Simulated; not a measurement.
# MnNbN6, PBE: a self-consistent calculation at fixed positions

Program: an electronic-structure code (development build), plane waves with its own PAW datasets. The cell is a known structure type with other elements put in, then strained and with its atoms displaced. It was generated, and needn't be a real material.

## Input

Lengths are in Å, energies in eV and positions fractional. Keys for the starting density, mixing and convergence are left out.

```yaml
crystal:
  lattice:
    - [5.387824, -0.080585, 0.046147]
    - [-2.7637, 4.436539, -0.133068]
    - [0.087657, -3.044032, 4.531091]
  atoms:
    - { symbol: Mn, position: [0.474429, 0.928733, 0.439179], spin: 4.5, spin_axis: [0.4558, -0.49915, 0.73695] }
    - { symbol: Nb, position: [0.003422, 0.022109, 0.988642], spin: 1, spin_axis: [0.43834, 0.49835, -0.748] }
    - { symbol: "N", position: [0.33147, 0.50134, 0.265131] }
    - { symbol: "N", position: [0.745498, 0.103629, 0.257888] }
    - { symbol: "N", position: [0.166276, 0.92446, 0.270279] }
    - { symbol: "N", position: [0.634292, 0.481771, 0.716508] }
    - { symbol: "N", position: [0.249894, 0.905567, 0.762179] }
    - { symbol: "N", position: [0.86937, 0.109866, 0.763652] }
kpoints:
  mp_grid: { grid: [4, 5, 4], shift: [0.0, 0.5, 0.5] }
magnetization:
  noncollinear: true
  spin_orbit: false
scf:
  occupations: { method: fermi_dirac }
hamiltonian:
  pseudopotentials: { kind: paw }
  xc: pbe
basis:
  ecutwfc: 420
```

## Result

- Free energy: -10742.2052 eV per cell, -1342.7757 eV per atom (its zero depends on the PAW datasets)
- Energy extrapolated to zero smearing: -10742.1481 eV per cell
- Valence electrons: 58
- k-points at the start of the run: 40
- Spin: spinor wavefunctions
- Total spin moment of the cell: about (-2.0, 2.6, -3.9) μB

Electrons near each atom are the smooth valence density's integral over a sphere (radii in Å: Mn 1.40, Nb 1.40, N 1.02). The spheres may overlap, only waves up to 11 Å⁻¹ are summed, and the values aren't ionic charges. The spin moments are the program's own, under a smooth weight round each atom that overlaps its neighbours', so an atom can show some of a neighbour's spin and they needn't add up to the total.

| Atom | Electrons | Spin moment (x, y, z), μB |
|---|---|---|
| Mn 1 | 16.21 | 0.36, -0.37, 0.54 |
| Nb 2 | 12.91 | -0.04, 0.05, -0.07 |
| N 3 | 5.18 | -0.09, 0.09, -0.13 |
| N 4 | 4.62 | -0.39, 0.41, -0.61 |
| N 5 | 4.47 | -0.75, 0.49, -0.71 |
| N 6 | 4.50 | -0.13, 0.66, -0.98 |
| N 7 | 4.56 | -0.47, 0.57, -0.84 |
| N 8 | 4.70 | -0.28, 0.43, -0.64 |

Long-wave Fourier components of the smooth valence density, as its integral over the cell times exp(-iG·r), in electrons:

| h k l | d, Å | Re | Im |
|---|---|---|---|
| 0 0 1 | 4.453 | -3.43 | -3.93 |
| 1 -1 0 | 4.340 | -2.66 | 4.65 |
| 1 0 0 | 4.275 | -2.87 | -3.17 |
| 0 1 -1 | 4.234 | -2.29 | -2.62 |
| 1 -1 1 | 3.894 | 24.3 | 4.15 |
| 1 0 -1 | 3.770 | 24.8 | -3.69 |
| 0 1 0 | 3.587 | 22.8 | 2.54 |
| 0 1 -2 | 2.725 | 11.2 | -6.10 |
| 2 -1 0 | 2.693 | 8.47 | -0.02 |
| 1 0 1 | 2.673 | 11.0 | 5.41 |
| 1 -1 -1 | 2.662 | 8.94 | -5.55 |
| 1 -2 1 | 2.605 | 6.40 | -1.58 |
| 1 1 -1 | 2.540 | 6.77 | -0.17 |
| 1 -1 2 | 2.359 | -3.70 | -3.73 |

This state isn't known to be the ground state.
